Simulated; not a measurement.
# S4Nb2Sn2, PBE: a self-consistent calculation at fixed positions

Program: an electronic-structure code (development build), plane waves with its own PAW datasets. The cell is strained, with displaced atoms. It was generated, and needn't be a real material.

## Input

Lengths are in Å, energies in eV and positions fractional. Keys for the starting density, mixing and convergence are left out.

```yaml
crystal:
  lattice:
    - [3.288226, -0.006694, 0.061821]
    - [-1.64991, 2.756886, 0.013117]
    - [0.323055, 0.265662, 17.173465]
  atoms:
    - { symbol: S, position: [0.009289, 0.98629, 0.158295] }
    - { symbol: S, position: [0.060796, 0.034446, 0.654045] }
    - { symbol: S, position: [0.013162, 0.995381, 0.345446] }
    - { symbol: S, position: [0.047261, 0.099664, 0.845382] }
    - { symbol: Nb, position: [0.346086, 0.640407, 0.241153] }
    - { symbol: Nb, position: [0.6709, 0.358697, 0.762846] }
    - { symbol: Sn, position: [0.016352, 0.984752, 0.999344] }
    - { symbol: Sn, position: [0.986014, 0.918514, 0.508734] }
kpoints:
  mp_grid: { grid: [6, 6, 1], shift: [0.0, 0.5, 0.0] }
magnetization:
  spin_polarized: false
scf:
  occupations: { method: fermi_dirac }
  lower_state_search: "off"
hamiltonian:
  pseudopotentials: { kind: paw }
  xc: pbe
basis:
  ecutwfc: 420
```

## Result

- Free energy: -24766.4240 eV per cell, -3095.8030 eV per atom (its zero depends on the PAW datasets)
- Energy extrapolated to zero smearing: -24766.3828 eV per cell
- Valence electrons: 78
- k-points at the start of the run: 18
- Spin: not polarised

Electrons near each atom are the smooth valence density's integral over a sphere (radii in Å: S 1.32, Nb 1.40, Sn 1.40). The spheres may overlap, only waves up to 11 Å⁻¹ are summed, and the values aren't ionic charges.

| Atom | Electrons |
|---|---|
| S 1 | 5.74 |
| S 2 | 5.40 |
| S 3 | 5.38 |
| S 4 | 5.78 |
| Nb 5 | 11.68 |
| Nb 6 | 11.66 |
| Sn 7 | 12.18 |
| Sn 8 | 12.17 |

Long-wave Fourier components of the smooth valence density, as the integral over the cell of the density times exp(-iG·r), in electrons:

| h k l | d, Å | Re | Im |
|---|---|---|---|
| 0 0 1 | 17.158 | 1.61 | 0.69 |
| 0 0 2 | 8.579 | -5.92 | -0.62 |
| 0 0 3 | 5.719 | -4.15 | 2.59 |
| 0 0 4 | 4.290 | 26.5 | -2.75 |
| 0 0 5 | 3.432 | 6.02 | 2.22 |
| 0 0 6 | 2.860 | 12.5 | -1.68 |
| 1 -1 0 | 2.828 | 19.6 | -4.65 |
| 1 0 0 | 2.816 | 17.7 | -1.66 |
| 1 0 1 | 2.800 | -10.1 | -0.38 |
| 1 -1 1 | 2.798 | 11.3 | 1.70 |
| 1 -1 -1 | 2.783 | -10.9 | 2.45 |
| 1 0 -1 | 2.757 | 9.04 | -1.90 |
| 0 1 0 | 2.752 | 14.7 | 2.83 |
| 0 1 1 | 2.731 | 11.0 | -3.45 |

This state isn't known to be the ground state.
